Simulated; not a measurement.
# BeTeBaAg2S2, r2SCAN: a self-consistent calculation at fixed positions

Program: an electronic-structure code (development build), plane waves with its own PAW datasets. The cell is a stack of two films. It was generated, and needn't be a real material.

## Input

Lengths are in Å, energies in eV and positions fractional. Keys for the starting density, mixing and convergence are left out.

```yaml
crystal:
  lattice:
    - [4.119122, 7.3e-05, -0.00089]
    - [2.059497, -3.565496, -0.000876]
    - [-0.002411, 0.001348, 11.157771]
  atoms:
    - { symbol: Be, position: [0.038633, 0.195441, 0.084405] }
    - { symbol: Te, position: [0.380521, 0.529664, 0.152689] }
    - { symbol: Ba, position: [0.319858, 0.949425, 0.358352] }
    - { symbol: Ag, position: [0.017608, 0.63494, 0.801167] }
    - { symbol: Ag, position: [0.731326, 0.257913, 0.621138] }
    - { symbol: S, position: [0.989002, 0.606691, 0.542746] }
    - { symbol: S, position: [0.649207, 0.319741, 0.887876] }
kpoints:
  mp_grid: { grid: [5, 5, 2], shift: [0.0, 0.0, 0.0] }
magnetization:
  spin_polarized: false
scf:
  occupations: { method: fermi_dirac }
  lower_state_search: "off"
hamiltonian:
  pseudopotentials: { kind: paw }
  xc: r2scan
basis:
  ecutwfc: 500
```

## Result

- Free energy: -30074.4345 eV per cell, -4296.3478 eV per atom (its zero depends on the PAW datasets)
- Energy extrapolated to zero smearing: -30074.4206 eV per cell
- Valence electrons: 78
- k-points at the start of the run: 26
- Spin: not polarised

Electrons near each atom are the smooth valence density's integral over a sphere (radii in Å: Be 1.31, Te 1.40, Ba 1.40, Ag 1.40, S 1.32). The spheres may overlap, only waves up to 11 Å⁻¹ are summed, and the values aren't ionic charges.

| Atom | Electrons |
|---|---|
| Be 1 | 1.56 |
| Te 2 | 14.36 |
| Ba 3 | 7.49 |
| Ag 4 | 18.02 |
| Ag 5 | 18.10 |
| S 6 | 5.45 |
| S 7 | 5.27 |

Long-wave Fourier components of the smooth valence density, as its integral over the cell times exp(-iG·r), in electrons:

| h k l | d, Å | Re | Im |
|---|---|---|---|
| 0 0 1 | 11.158 | -4.02 | 14.9 |
| 0 0 2 | 5.579 | -12.9 | -11.2 |
| 0 0 3 | 3.719 | -13.4 | 2.65 |
| 1 0 0 | 3.567 | 4.64 | 3.68 |
| 1 1 0 | 3.567 | 15.1 | 15.7 |
| 0 1 0 | 3.566 | -20.2 | -1.65 |
| 1 1 -1 | 3.398 | 9.09 | 10.5 |
| 1 0 -1 | 3.398 | 16.8 | -29.1 |
| 1 0 1 | 3.397 | -20.4 | 8.44 |
| 1 1 1 | 3.397 | -13.1 | 3.27 |
| 0 1 -1 | 3.397 | -12.5 | 14.1 |
| 0 1 1 | 3.396 | -5.82 | 3.48 |
| 1 1 -2 | 3.006 | -0.23 | 13.3 |
| 1 0 -2 | 3.006 | -13.6 | -5.59 |

This state isn't known to be the ground state.
